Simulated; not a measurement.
# Hg8Pd8, PBE: a self-consistent calculation at fixed positions

Program: an electronic-structure code (development build), plane waves with its own PAW datasets. The cell is strained, with displaced atoms. It was generated, and needn't be a real material.

## Input

Lengths are in Å, energies in eV and positions fractional. Keys for the starting density, mixing and convergence are left out.

```yaml
crystal:
  lattice:
    - [8.360903, -0.1937, -0.021067]
    - [-0.09685, 4.549058, -0.087236]
    - [-0.018281, -0.151399, 7.739524]
  atoms:
    - { symbol: Hg, position: [0.017602, 0.9421, 0.980568] }
    - { symbol: Hg, position: [0.021497, 0.999268, 0.496377] }
    - { symbol: Hg, position: [0.542167, 0.017237, 0.060614] }
    - { symbol: Hg, position: [0.510693, 0.101829, 0.540852] }
    - { symbol: Pd, position: [0.984699, 0.572412, 0.315683] }
    - { symbol: Pd, position: [0.972512, 0.476995, 0.740101] }
    - { symbol: Pd, position: [0.479342, 0.470584, 0.261652] }
    - { symbol: Pd, position: [0.467258, 0.537354, 0.75473] }
    - { symbol: Pd, position: [0.267985, 0.987989, 0.281835] }
    - { symbol: Pd, position: [0.251365, 0.909731, 0.787349] }
    - { symbol: Pd, position: [0.729997, 0.074962, 0.277309] }
    - { symbol: Pd, position: [0.745115, 0.029541, 0.747745] }
    - { symbol: Hg, position: [0.234306, 0.575087, 0.986008] }
    - { symbol: Hg, position: [0.230971, 0.483049, 0.483872] }
    - { symbol: Hg, position: [0.726102, 0.57763, 0.025267] }
    - { symbol: Hg, position: [0.735018, 0.497256, 0.499044] }
kpoints:
  mp_grid: { grid: [2, 4, 3], shift: [0.5, 0.5, 0.5] }
magnetization:
  spin_polarized: false
scf:
  occupations: { method: fermi_dirac }
  lower_state_search: "off"
hamiltonian:
  pseudopotentials: { kind: paw }
  xc: pbe
basis:
  ecutwfc: 420
```

## Result

- Free energy: -166284.9591 eV per cell, -10392.8099 eV per atom (its zero depends on the PAW datasets)
- Energy extrapolated to zero smearing: -166284.8481 eV per cell
- Valence electrons: 304
- k-points at the start of the run: 12
- Spin: not polarised

Electrons near each atom are the smooth valence density's integral over a sphere (radii in Å: Hg 1.40, Pd 1.40). The spheres may overlap, only waves up to 11 Å⁻¹ are summed, and the values aren't ionic charges.

| Atom | Electrons |
|---|---|
| Hg 1 | 18.75 |
| Hg 2 | 18.83 |
| Hg 3 | 18.92 |
| Hg 4 | 18.82 |
| Pd 5 | 17.50 |
| Pd 6 | 17.22 |
| Pd 7 | 17.34 |
| Pd 8 | 17.30 |
| Pd 9 | 17.28 |
| Pd 10 | 17.68 |
| Pd 11 | 17.53 |
| Pd 12 | 17.21 |
| Hg 13 | 19.00 |
| Hg 14 | 18.80 |
| Hg 15 | 18.65 |
| Hg 16 | 18.84 |

Long-wave Fourier components of the smooth valence density, as its integral over the cell times exp(-iG·r), in electrons:

| h k l | d, Å | Re | Im |
|---|---|---|---|
| 1 0 0 | 8.355 | -4.60 | 0.34 |
| 0 0 1 | 7.735 | -12.1 | -2.07 |
| 1 0 -1 | 5.694 | -9.73 | -9.33 |
| 1 0 1 | 5.659 | -2.47 | 7.19 |
| 0 1 0 | 4.543 | -2.50 | 12.0 |
| 2 0 0 | 4.177 | -3.42 | -15.6 |
| 1 -1 0 | 4.068 | -17.9 | -17.1 |
| 0 1 -1 | 3.986 | 15.5 | 30.2 |
| 1 1 0 | 3.918 | 17.3 | 22.1 |
| 0 0 2 | 3.868 | 9.05 | 14.9 |
| 0 1 1 | 3.852 | 1.96 | 26.6 |
| 2 0 -1 | 3.685 | 0.00 | -8.42 |
| 2 0 1 | 3.666 | -13.1 | -4.53 |
| 1 -1 1 | 3.649 | -12.8 | 3.93 |

This state isn't known to be the ground state.
